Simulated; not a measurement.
# Hg2Ag4I4S2, PBE: a self-consistent calculation at fixed positions

Program: an electronic-structure code (development build), plane waves with its own PAW datasets. The cell is a crystal's, with a point defect. It was generated, and needn't be a real material. It carries a charge of -2 e.

## Input

Lengths are in Å, energies in eV and positions fractional. Keys for the starting density, mixing and convergence are left out.

```yaml
crystal:
  lattice:
    - [-0.010898, 7.424905, 0.038294]
    - [6.807884, -3.72255, -0.06701]
    - [0.049116, -0.036414, -7.074406]
  atoms:
    - { symbol: Hg, position: [0.035008, 0.977919, 0.102625] }
    - { symbol: Hg, position: [0.963669, 0.979655, 0.595] }
    - { symbol: Ag, position: [0.53221, 0.730571, 0.242515] }
    - { symbol: Ag, position: [0.526699, 0.343653, 0.728057] }
    - { symbol: Ag, position: [0.836299, 0.350837, 0.240153] }
    - { symbol: I, position: [0.191243, 0.654327, 0.721658] }
    - { symbol: Ag, position: [0.404925, 0.276449, 0.316673] }
    - { symbol: I, position: [0.578373, 0.705579, 0.82926] }
    - { symbol: I, position: [0.110683, 0.671219, 0.343026] }
    - { symbol: I, position: [0.865317, 0.297381, 0.839909] }
    - { symbol: S, position: [0.774477, 0.006741, 0.326067] }
    - { symbol: S, position: [0.290474, 0.056672, 0.829116] }
kpoints:
  mp_grid: { grid: [3, 3, 3], shift: [0.0, 0.5, 0.0] }
magnetization:
  spin_polarized: false
scf:
  occupations: { method: fermi_dirac }
hamiltonian:
  pseudopotentials: { kind: paw }
  xc: pbe
total_charge: -2
basis:
  ecutwfc: 420
```

## Result

- Free energy: -89821.3877 eV per cell, -7485.1156 eV per atom (its zero depends on the PAW datasets)
- Energy extrapolated to zero smearing: -89821.3032 eV per cell
- Valence electrons: 198
- k-points at the start of the run: 14
- Spin: not polarised

Electrons near each atom are the smooth valence density's integral over a sphere (radii in Å: Hg 1.40, Ag 1.40, I 1.40, S 1.32). The spheres may overlap, only waves up to 11 Å⁻¹ are summed, and the values aren't ionic charges.

| Atom | Electrons |
|---|---|
| Hg 1 | 18.59 |
| Hg 2 | 18.60 |
| Ag 3 | 18.24 |
| Ag 4 | 18.26 |
| Ag 5 | 18.16 |
| I 6 | 15.33 |
| Ag 7 | 17.96 |
| I 8 | 15.20 |
| I 9 | 15.28 |
| I 10 | 15.21 |
| S 11 | 5.64 |
| S 12 | 5.42 |

Long-wave Fourier components of the smooth valence density, as the integral over the cell of the density times exp(-iG·r), in electrons:

| h k l | d, Å | Re | Im |
|---|---|---|---|
| 0 0 1 | 7.074 | -3.65 | -5.72 |
| 0 1 0 | 6.802 | -3.57 | 0.21 |
| 1 -1 0 | 6.525 | 11.3 | -3.23 |
| 1 0 0 | 6.509 | 8.66 | 6.34 |
| 0 1 1 | 4.938 | 3.65 | -6.35 |
| 0 1 -1 | 4.869 | 0.65 | 3.05 |
| 1 -1 -1 | 4.834 | -0.48 | 4.77 |
| 1 0 -1 | 4.795 | -1.72 | 14.9 |
| 1 0 1 | 4.784 | -0.95 | 4.84 |
| 1 -1 1 | 4.759 | 0.05 | 9.48 |
| 1 -2 0 | 3.875 | 84.2 | -2.51 |
| 1 1 0 | 3.865 | 48.7 | 0.26 |
| 2 -1 0 | 3.712 | -47.3 | -3.23 |
| 0 0 2 | 3.537 | -71.7 | 9.11 |

This state isn't known to be the ground state.
